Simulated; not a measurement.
# As4Au2Gd2, PBE: a self-consistent calculation at fixed positions

Program: an electronic-structure code (development build), plane waves with its own PAW datasets. The cell is a known structure type with other elements put in, then strained and with its atoms displaced. It was generated, and needn't be a real material.

## Input

Lengths are in Å, energies in eV and positions fractional. Keys for the starting density, mixing and convergence are left out.

```yaml
crystal:
  lattice:
    - [3.968285, 0.010319, 0.004061]
    - [0.010319, 3.975557, 0.015326]
    - [0.010305, 0.038889, 10.150351]
  atoms:
    - { symbol: As, position: [0.24969, 0.249189, 0.653809] }
    - { symbol: As, position: [0.718653, 0.743866, 0.348525] }
    - { symbol: Au, position: [0.753642, 0.289704, 0.508638] }
    - { symbol: Au, position: [0.250291, 0.758344, 0.502136] }
    - { symbol: Gd, position: [0.221992, 0.269341, 0.24943] }
    - { symbol: Gd, position: [0.756227, 0.724183, 0.758368] }
    - { symbol: As, position: [0.728265, 0.281667, 0.997098] }
    - { symbol: As, position: [0.281042, 0.782089, 0.00057] }
kpoints:
  mp_grid: { grid: [5, 5, 2], shift: [0.5, 0.0, 0.0] }
magnetization:
  spin_polarized: false
scf:
  occupations: { method: fermi_dirac }
  lower_state_search: "off"
hamiltonian:
  pseudopotentials: { kind: paw }
  xc: pbe
basis:
  ecutwfc: 420
```

## Result

- Free energy: -64377.8584 eV per cell, -8047.2323 eV per atom (its zero depends on the PAW datasets)
- Energy extrapolated to zero smearing: -64377.0356 eV per cell
- Valence electrons: 134
- k-points at the start of the run: 26
- Spin: not polarised

Electrons near each atom are the smooth valence density's integral over a sphere (radii in Å: As 1.40, Au 1.40, Gd 1.40). The spheres may overlap, only waves up to 11 Å⁻¹ are summed, and the values aren't ionic charges.

| Atom | Electrons |
|---|---|
| As 1 | 14.51 |
| As 2 | 14.47 |
| Au 3 | 18.28 |
| Au 4 | 18.27 |
| Gd 5 | 15.88 |
| Gd 6 | 15.91 |
| As 7 | 13.95 |
| As 8 | 13.94 |

Long-wave Fourier components of the smooth valence density, as its integral over the cell times exp(-iG·r), in electrons:

| h k l | d, Å | Re | Im |
|---|---|---|---|
| 0 0 1 | 10.150 | -23.0 | 1.53 |
| 0 0 2 | 5.075 | 19.5 | -0.21 |
| 0 1 0 | 3.975 | -6.80 | 0.35 |
| 1 0 0 | 3.968 | -3.08 | 0.09 |
| 0 1 1 | 3.711 | -2.15 | -0.29 |
| 1 0 1 | 3.698 | -9.46 | 0.88 |
| 1 0 -1 | 3.693 | 4.00 | 0.57 |
| 0 1 -1 | 3.692 | 7.71 | 0.36 |
| 0 0 3 | 3.383 | 15.0 | 2.76 |
| 0 1 2 | 3.141 | -20.2 | 0.46 |
| 1 0 2 | 3.129 | -24.6 | -1.69 |
| 1 0 -2 | 3.123 | 15.0 | 2.23 |
| 0 1 -2 | 3.118 | 21.9 | 1.21 |
| 1 1 0 | 2.816 | 1.38 | -12.0 |

This state isn't known to be the ground state.
